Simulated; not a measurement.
# Nb5Sr2N9, PBE: a self-consistent calculation at fixed positions

Program: an electronic-structure code (development build), plane waves with its own PAW datasets. The cell is a known structure type with other elements put in, at an estimated volume. It was generated, and needn't be a real material.

## Input

Lengths are in Å, energies in eV and positions fractional. Keys for the starting density, mixing and convergence are left out.

```yaml
crystal:
  lattice:
    - [4.191283, 0.0, 0.0]
    - [0.0, 4.191283, 0.0]
    - [0.0, 0.0, 12.190541]
  atoms:
    - { symbol: Nb, position: [0.0, 0.5, 0.5] }
    - { symbol: Nb, position: [0.5, 0.0, 0.5] }
    - { symbol: Nb, position: [0.5, 0.5, 0.3346] }
    - { symbol: Nb, position: [0.5, 0.5, 0.6654] }
    - { symbol: Nb, position: [0.5, 0.5, 0.0] }
    - { symbol: Sr, position: [0.0, 0.0, 0.169] }
    - { symbol: Sr, position: [0.0, 0.0, 0.831] }
    - { symbol: "N", position: [0.0, 0.0, 0.5] }
    - { symbol: "N", position: [0.0, 0.5, 0.3218] }
    - { symbol: "N", position: [0.5, 0.0, 0.3218] }
    - { symbol: "N", position: [0.0, 0.5, 0.6782] }
    - { symbol: "N", position: [0.5, 0.0, 0.6782] }
    - { symbol: "N", position: [0.5, 0.5, 0.1591] }
    - { symbol: "N", position: [0.5, 0.5, 0.8409] }
    - { symbol: "N", position: [0.0, 0.5, 0.0] }
    - { symbol: "N", position: [0.5, 0.0, 0.0] }
kpoints:
  mp_grid: { grid: [4, 4, 2], shift: [0.5, 0.5, 0.0] }
magnetization:
  spin_polarized: false
scf:
  occupations: { method: fermi_dirac }
  lower_state_search: "off"
hamiltonian:
  pseudopotentials: { kind: paw }
  xc: pbe
basis:
  ecutwfc: 420
```

## Result

- Free energy: -33313.3956 eV per cell, -2082.0872 eV per atom (its zero depends on the PAW datasets)
- Energy extrapolated to zero smearing: -33313.2538 eV per cell
- Valence electrons: 130
- k-points at the start of the run: 6
- Spin: not polarised

Electrons near each atom are the smooth valence density's integral over a sphere (radii in Å: Nb 1.40, Sr 1.40, N 1.02). The spheres may overlap, only waves up to 11 Å⁻¹ are summed, and the values aren't ionic charges.

| Atom | Electrons |
|---|---|
| Nb 1 | 11.79 |
| Nb 2 | 11.79 |
| Nb 3 | 11.78 |
| Nb 4 | 11.78 |
| Nb 5 | 12.13 |
| Sr 6 | 8.03 |
| Sr 7 | 8.03 |
| N 8 | 5.02 |
| N 9 | 4.86 |
| N 10 | 4.86 |
| N 11 | 4.86 |
| N 12 | 4.86 |
| N 13 | 4.79 |
| N 14 | 4.79 |
| N 15 | 4.72 |
| N 16 | 4.72 |

Long-wave Fourier components of the smooth valence density, as its integral over the cell times exp(-iG·r), in electrons:

| h k l | d, Å | Re | Im |
|---|---|---|---|
| 0 0 1 | 12.191 | -14.1 | 0.00 |
| 0 0 2 | 6.095 | 12.2 | 0.00 |
| 0 1 0 | 4.191 | -18.2 | 0.00 |
| 1 0 0 | 4.191 | -18.2 | 0.00 |
| 0 0 3 | 4.064 | 8.30 | 0.00 |
| 0 1 1 | 3.964 | -2.36 | 0.00 |
| 0 1 -1 | 3.964 | -2.36 | 0.00 |
| 1 0 1 | 3.964 | -2.36 | 0.00 |
| 1 0 -1 | 3.964 | -2.36 | 0.00 |
| 0 1 2 | 3.454 | 0.96 | 0.00 |
| 0 1 -2 | 3.454 | 0.96 | 0.00 |
| 1 0 2 | 3.454 | 0.96 | 0.00 |
| 1 0 -2 | 3.454 | 0.96 | 0.00 |
| 0 0 4 | 3.048 | 11.8 | 0.00 |

This state isn't known to be the ground state.
